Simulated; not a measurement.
# NiRh2S4, PBE: a self-consistent calculation at fixed positions

Program: an electronic-structure code (development build), plane waves with its own PAW datasets. The cell is a known structure type with other elements put in, then strained and with its atoms displaced. It was generated, and needn't be a real material.

## Input

Lengths are in Å, energies in eV and positions fractional. Keys for the starting density, mixing and convergence are left out.

```yaml
crystal:
  lattice:
    - [0.001683, 3.568275, -0.001726]
    - [6.157683, 0.002897, -0.00049]
    - [-2.869854, 1.785349, -5.306106]
  atoms:
    - { symbol: Ni, position: [0.960327, 0.991133, 0.014831], spin: 2, spin_axis: [-0.81105, -0.56004, -0.16896] }
    - { symbol: Rh, position: [0.214702, 0.702848, 0.485627], spin: 1, spin_axis: [-0.88299, -0.46084, -0.08914] }
    - { symbol: Rh, position: [0.68567, 0.336331, 0.550477], spin: 1, spin_axis: [0.24671, -0.8535, 0.459] }
    - { symbol: S, position: [0.307631, 0.003049, 0.299962] }
    - { symbol: S, position: [0.615879, 0.005468, 0.72795] }
    - { symbol: S, position: [0.899672, 0.457433, 0.234081] }
    - { symbol: S, position: [0.111439, 0.542811, 0.769838] }
kpoints:
  mp_grid: { grid: [5, 4, 4], shift: [0.5, 0.0, 0.5] }
magnetization:
  noncollinear: true
  spin_orbit: false
scf:
  occupations: { method: fermi_dirac }
hamiltonian:
  pseudopotentials: { kind: paw }
  xc: pbe
basis:
  ecutwfc: 420
```

## Result

- Free energy: -22255.3923 eV per cell, -3179.3418 eV per atom (its zero depends on the PAW datasets)
- Energy extrapolated to zero smearing: -22255.3069 eV per cell
- Valence electrons: 76
- k-points at the start of the run: 80
- Spin: spinor wavefunctions, with every site's spin moment under 0.01 μB

Electrons near each atom are the smooth valence density's integral over a sphere (radii in Å: Ni 1.38, Rh 1.40, S 1.32). The spheres may overlap, only waves up to 11 Å⁻¹ are summed, and the values aren't ionic charges.

| Atom | Electrons |
|---|---|
| Ni 1 | 17.50 |
| Rh 2 | 16.46 |
| Rh 3 | 16.53 |
| S 4 | 5.27 |
| S 5 | 5.27 |
| S 6 | 5.45 |
| S 7 | 5.65 |

Long-wave Fourier components of the smooth valence density, as its integral over the cell times exp(-iG·r), in electrons:

| h k l | d, Å | Re | Im |
|---|---|---|---|
| 0 1 0 | 5.416 | 4.88 | 2.13 |
| 0 0 1 | 5.306 | -12.9 | 1.84 |
| 0 1 -1 | 5.234 | 21.5 | 2.21 |
| 1 0 1 | 3.383 | 11.7 | 0.86 |
| 1 0 0 | 3.381 | 13.2 | 1.90 |
| 0 1 1 | 3.120 | 23.1 | -3.39 |
| 1 1 0 | 3.088 | 27.2 | 7.52 |
| 1 -1 1 | 3.086 | 27.2 | 7.45 |
| 0 2 -1 | 3.076 | 27.3 | 0.43 |
| 0 1 -2 | 3.016 | 13.5 | 2.67 |
| 0 2 0 | 2.708 | 8.05 | 4.36 |
| 1 1 1 | 2.693 | -10.4 | 1.24 |
| 1 -1 0 | 2.689 | -8.74 | -5.20 |
| 0 0 2 | 2.653 | 22.1 | -5.61 |

This state isn't known to be the ground state.
